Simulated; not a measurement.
# PdRb2Cl6In, r2SCAN: a self-consistent calculation at fixed positions

Program: an electronic-structure code (development build), plane waves with its own PAW datasets. The cell is a crystal's, with a point defect. It was generated, and needn't be a real material.

## Input

Lengths are in Å, energies in eV and positions fractional. Keys for the starting density, mixing and convergence are left out.

```yaml
crystal:
  lattice:
    - [-0.052109, 5.098811, 5.209872]
    - [5.226708, -0.260391, 5.418153]
    - [4.983256, 5.063641, -0.016939]
  atoms:
    - { symbol: Pd, position: [0.01528, 0.007198, 0.997031] }
    - { symbol: Rb, position: [0.250784, 0.260787, 0.232541] }
    - { symbol: Rb, position: [0.759321, 0.74633, 0.736431] }
    - { symbol: Cl, position: [0.762033, 0.247536, 0.244661] }
    - { symbol: Cl, position: [0.258426, 0.750989, 0.228863] }
    - { symbol: Cl, position: [0.255994, 0.768664, 0.753531] }
    - { symbol: Cl, position: [0.755582, 0.232037, 0.779355] }
    - { symbol: Cl, position: [0.251002, 0.252584, 0.740762] }
    - { symbol: Cl, position: [0.748446, 0.768102, 0.251287] }
    - { symbol: In, position: [0.547055, 0.41193, 0.535346] }
kpoints:
  mp_grid: { grid: [3, 3, 3], shift: [0.0, 0.5, 0.0] }
magnetization:
  spin_polarized: false
scf:
  occupations: { method: fermi_dirac }
  lower_state_search: "off"
hamiltonian:
  pseudopotentials: { kind: paw }
  xc: r2scan
total_charge: 1
basis:
  ecutwfc: 500
```

## Result

- Free energy: -25672.7763 eV per cell, -2567.2776 eV per atom (its zero depends on the PAW datasets)
- Energy extrapolated to zero smearing: -25672.7269 eV per cell
- Valence electrons: 90
- k-points at the start of the run: 14
- Spin: not polarised

Electrons near each atom are the smooth valence density's integral over a sphere (radii in Å: Pd 1.40, Rb 1.40, Cl 1.28, In 1.40). The spheres may overlap, only waves up to 11 Å⁻¹ are summed, and the values aren't ionic charges.

| Atom | Electrons |
|---|---|
| Pd 1 | 16.95 |
| Rb 2 | 7.42 |
| Rb 3 | 7.42 |
| Cl 4 | 6.25 |
| Cl 5 | 6.12 |
| Cl 6 | 6.13 |
| Cl 7 | 6.26 |
| Cl 8 | 6.21 |
| Cl 9 | 6.10 |
| In 10 | 11.29 |

Long-wave Fourier components of the smooth valence density, as its integral over the cell times exp(-iG·r), in electrons:

| h k l | d, Å | Re | Im |
|---|---|---|---|
| 0 1 0 | 6.302 | 8.10 | -6.27 |
| 1 0 0 | 5.982 | 5.78 | 1.54 |
| 0 0 1 | 5.918 | 7.23 | 2.53 |
| 1 1 1 | 5.896 | 7.79 | -2.39 |
| 1 1 0 | 5.316 | 22.9 | 0.83 |
| 1 0 1 | 5.202 | 22.2 | -6.64 |
| 0 1 1 | 5.122 | 22.7 | 2.32 |
| 0 1 -1 | 3.797 | 21.2 | 3.72 |
| 1 -1 0 | 3.756 | 20.5 | -5.92 |
| 1 2 1 | 3.755 | 22.0 | 5.57 |
| 2 1 1 | 3.644 | 22.3 | -5.46 |
| 1 0 -1 | 3.626 | 22.7 | -2.86 |
| 1 1 2 | 3.552 | 22.7 | -0.44 |
| 1 2 0 | 3.276 | 8.38 | -8.22 |

This state isn't known to be the ground state.
